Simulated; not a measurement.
# Hf3C4Pd4, a composed functional: a self-consistent calculation at fixed positions

Program: an electronic-structure code (development build), plane waves with its own PAW datasets. The cell is a crystal's, with a point defect. It was generated, and needn't be a real material.

## Input

Lengths are in Å, energies in eV and positions fractional. Keys for the starting density, mixing and convergence are left out.

```yaml
crystal:
  lattice:
    - [6.187703, 0.006675, -0.04938]
    - [0.003936, 3.733367, -0.016907]
    - [-0.056858, -0.033015, 7.211585]
  atoms:
    - { symbol: Hf, position: [0.050621, 0.239768, 0.171642] }
    - { symbol: Hf, position: [0.480386, 0.781082, 0.685362] }
    - { symbol: Hf, position: [0.513409, 0.255993, 0.319249] }
    - { symbol: C, position: [0.758711, 0.236385, 0.648089] }
    - { symbol: C, position: [0.757275, 0.755431, 0.139409] }
    - { symbol: C, position: [0.253544, 0.248296, 0.856121] }
    - { symbol: C, position: [0.245414, 0.777738, 0.387582] }
    - { symbol: Pd, position: [0.146355, 0.277892, 0.550314] }
    - { symbol: Pd, position: [0.350171, 0.702202, 0.057876] }
    - { symbol: Pd, position: [0.653853, 0.256581, 0.927583] }
    - { symbol: Pd, position: [0.854586, 0.735821, 0.449862] }
kpoints:
  mp_grid: { grid: [3, 5, 3], shift: [0.5, 0.5, 0.0] }
magnetization:
  spin_polarized: false
scf:
  occupations: { method: fermi_dirac }
  lower_state_search: "off"
hamiltonian:
  pseudopotentials: { kind: paw }
  xc: { exchange: { rpbe: 0.83, rpw86: 0.17 }, correlation: lyp }
basis:
  ecutwfc: 420
```

## Result

- Free energy: -76138.2178 eV per cell, -6921.6562 eV per atom (its zero depends on the PAW datasets)
- Energy extrapolated to zero smearing: -76138.1025 eV per cell
- Valence electrons: 166
- k-points at the start of the run: 23
- Spin: not polarised

Electrons near each atom are the smooth valence density's integral over a sphere (radii in Å: Hf 1.40, C 1.06, Pd 1.40). The spheres may overlap, only waves up to 11 Å⁻¹ are summed, and the values aren't ionic charges.

| Atom | Electrons |
|---|---|
| Hf 1 | 23.88 |
| Hf 2 | 23.93 |
| Hf 3 | 23.93 |
| C 4 | 3.49 |
| C 5 | 3.45 |
| C 6 | 3.43 |
| C 7 | 3.59 |
| Pd 8 | 17.48 |
| Pd 9 | 17.50 |
| Pd 10 | 17.44 |
| Pd 11 | 17.41 |

Long-wave Fourier components of the smooth valence density, as its integral over the cell times exp(-iG·r), in electrons:

| h k l | d, Å | Re | Im |
|---|---|---|---|
| 0 0 1 | 7.211 | -9.68 | -18.7 |
| 1 0 0 | 6.187 | -22.7 | -7.96 |
| 1 0 -1 | 4.733 | -2.03 | 16.4 |
| 1 0 1 | 4.659 | -9.73 | -21.3 |
| 0 1 0 | 3.733 | -2.86 | -20.3 |
| 0 0 2 | 3.605 | 1.32 | -13.5 |
| 0 1 -1 | 3.328 | 22.6 | -12.1 |
| 0 1 1 | 3.303 | -26.0 | -5.03 |
| 1 1 0 | 3.199 | -3.01 | -14.0 |
| 1 -1 0 | 3.194 | 0.55 | 18.6 |
| 1 0 -2 | 3.137 | 39.8 | 17.1 |
| 1 0 2 | 3.094 | -6.86 | -14.1 |
| 2 0 0 | 3.094 | 25.1 | -8.43 |
| 1 1 -1 | 2.942 | 13.5 | -7.96 |

This state isn't known to be the ground state.
